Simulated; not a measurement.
# VKRb2F6, a composed functional: a self-consistent calculation at fixed positions

Program: an electronic-structure code (development build), plane waves with its own PAW datasets. The cell is a known structure type with other elements put in, at an estimated volume. It was generated, and needn't be a real material.

## Input

Lengths are in Å, energies in eV and positions fractional. Keys for the starting density, mixing and convergence are left out.

```yaml
crystal:
  lattice:
    - [0.0, 4.449224, 4.449224]
    - [4.449224, 0.0, 4.449224]
    - [4.449224, 4.449224, 0.0]
  atoms:
    - { symbol: V, position: [0.0, 0.0, 0.0] }
    - { symbol: K, position: [0.5, 0.5, 0.5] }
    - { symbol: Rb, position: [0.25, 0.25, 0.25] }
    - { symbol: Rb, position: [0.75, 0.75, 0.75] }
    - { symbol: F, position: [0.773, 0.227, 0.227] }
    - { symbol: F, position: [0.227, 0.773, 0.227] }
    - { symbol: F, position: [0.227, 0.773, 0.773] }
    - { symbol: F, position: [0.773, 0.227, 0.773] }
    - { symbol: F, position: [0.227, 0.227, 0.773] }
    - { symbol: F, position: [0.773, 0.773, 0.227] }
kpoints:
  mp_grid: { grid: [4, 4, 4], shift: [0.0, 0.0, 0.0] }
magnetization:
  spin_polarized: false
scf:
  occupations: { method: gaussian, width: 0.0981 }
  lower_state_search: "off"
hamiltonian:
  pseudopotentials: { kind: paw }
  xc: { exchange: r2scan, correlation: pbesol }
basis:
  ecutwfc: 500
```

## Result

- Free energy: -15916.0633 eV per cell, -1591.6063 eV per atom (its zero depends on the PAW datasets)
- Energy extrapolated to zero smearing: -15915.9905 eV per cell
- Valence electrons: 82
- k-points at the start of the run: 8
- Spin: not polarised

Electrons near each atom are the smooth valence density's integral over a sphere (radii in Å: V 1.40, K 1.40, Rb 1.40, F 0.96). The spheres may overlap, only waves up to 11 Å⁻¹ are summed, and the values aren't ionic charges.

| Atom | Electrons |
|---|---|
| V 1 | 12.32 |
| K 2 | 7.99 |
| Rb 3 | 7.46 |
| Rb 4 | 7.46 |
| F 5 | 6.74 |
| F 6 | 6.74 |
| F 7 | 6.74 |
| F 8 | 6.74 |
| F 9 | 6.74 |
| F 10 | 6.74 |

Long-wave Fourier components of the smooth valence density, as its integral over the cell times exp(-iG·r), in electrons:

| h k l | d, Å | Re | Im |
|---|---|---|---|
| 0 0 1 | 5.138 | 9.19 | 0.00 |
| 0 1 0 | 5.138 | 9.19 | 0.00 |
| 1 0 0 | 5.138 | 9.19 | 0.00 |
| 1 1 1 | 5.138 | 9.19 | 0.00 |
| 0 1 1 | 4.449 | 18.0 | 0.00 |
| 1 0 1 | 4.449 | 18.0 | 0.00 |
| 1 1 0 | 4.449 | 18.0 | 0.00 |
| 1 2 1 | 3.146 | 12.1 | 0.00 |
| 2 1 1 | 3.146 | 12.1 | 0.00 |
| 0 1 -1 | 3.146 | 12.1 | 0.00 |
| 1 0 -1 | 3.146 | 12.1 | 0.00 |
| 1 1 2 | 3.146 | 12.1 | 0.00 |
| 1 -1 0 | 3.146 | 12.1 | 0.00 |
| 0 1 2 | 2.683 | 1.60 | 0.00 |

This state isn't known to be the ground state.
